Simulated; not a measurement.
# Na2Ta2Ag2, r2SCAN: a self-consistent calculation at fixed positions

Program: an electronic-structure code (development build), plane waves with its own PAW datasets. The cell is a known structure type with other elements put in, at an estimated volume, with no exact symmetry. It was generated, and needn't be a real material.

## Input

Lengths are in Å, energies in eV and positions fractional. Keys for the starting density, mixing and convergence are left out.

```yaml
crystal:
  lattice:
    - [-2.24462359, 3.67026722, 3.81667016]
    - [4.49017843, -0.000829, 0.00134325]
    - [2.24326631, 3.6693089, -3.81654586]
  atoms:
    - { symbol: Na, position: [0.634122, 0.582945, 0.385879] }
    - { symbol: Na, position: [0.221162, 0.695631, 0.79356] }
    - { symbol: Ta, position: [0.630188, 0.32963, 0.9764] }
    - { symbol: Ta, position: [0.015093, 0.313781, 0.383324] }
    - { symbol: Ag, position: [0.207495, 0.972618, 0.247331] }
    - { symbol: Ag, position: [0.752346, 0.976541, 0.794239] }
kpoints:
  mp_grid: { grid: [4, 5, 4], shift: [0.0, 0.5, 0.0] }
magnetization:
  spin_polarized: false
scf:
  occupations: { method: fermi_dirac, width: 0.0151 }
  lower_state_search: "off"
hamiltonian:
  pseudopotentials: { kind: paw }
  xc: r2scan
basis:
  ecutwfc: 500
```

## Result

- Free energy: -38066.5523 eV per cell, -6344.4254 eV per atom (its zero depends on the PAW datasets)
- Energy extrapolated to zero smearing: -38066.5498 eV per cell
- Valence electrons: 82
- k-points at the start of the run: 42
- Spin: not polarised

Electrons near each atom are the smooth valence density's integral over a sphere (radii in Å: Na 1.40, Ta 1.40, Ag 1.40). The spheres may overlap, only waves up to 11 Å⁻¹ are summed, and the values aren't ionic charges.

| Atom | Electrons |
|---|---|
| Na 1 | 8.49 |
| Na 2 | 8.42 |
| Ta 3 | 11.12 |
| Ta 4 | 11.11 |
| Ag 5 | 18.32 |
| Ag 6 | 18.41 |

Long-wave Fourier components of the smooth valence density, as its integral over the cell times exp(-iG·r), in electrons:

| h k l | d, Å | Re | Im |
|---|---|---|---|
| 1 0 0 | 5.291 | 3.93 | 5.26 |
| 0 0 1 | 5.291 | 3.49 | -3.60 |
| 0 1 0 | 3.871 | 13.0 | 0.24 |
| 1 -1 -1 | 3.869 | 17.5 | 1.42 |
| 1 -1 0 | 3.831 | -1.79 | -1.25 |
| 0 1 1 | 3.830 | -1.21 | 1.11 |
| 1 0 -1 | 3.817 | 11.5 | 9.72 |
| 1 0 1 | 3.670 | -25.7 | -1.25 |
| 0 1 -1 | 2.705 | 12.0 | -3.70 |
| 1 1 0 | 2.704 | 13.1 | -5.76 |
| 2 -1 -1 | 2.703 | 9.57 | -7.01 |
| 1 -1 -2 | 2.703 | 10.4 | -5.44 |
| 1 -1 1 | 2.664 | -26.3 | -12.8 |
| 2 -1 0 | 2.663 | -20.7 | 17.8 |

This state isn't known to be the ground state.
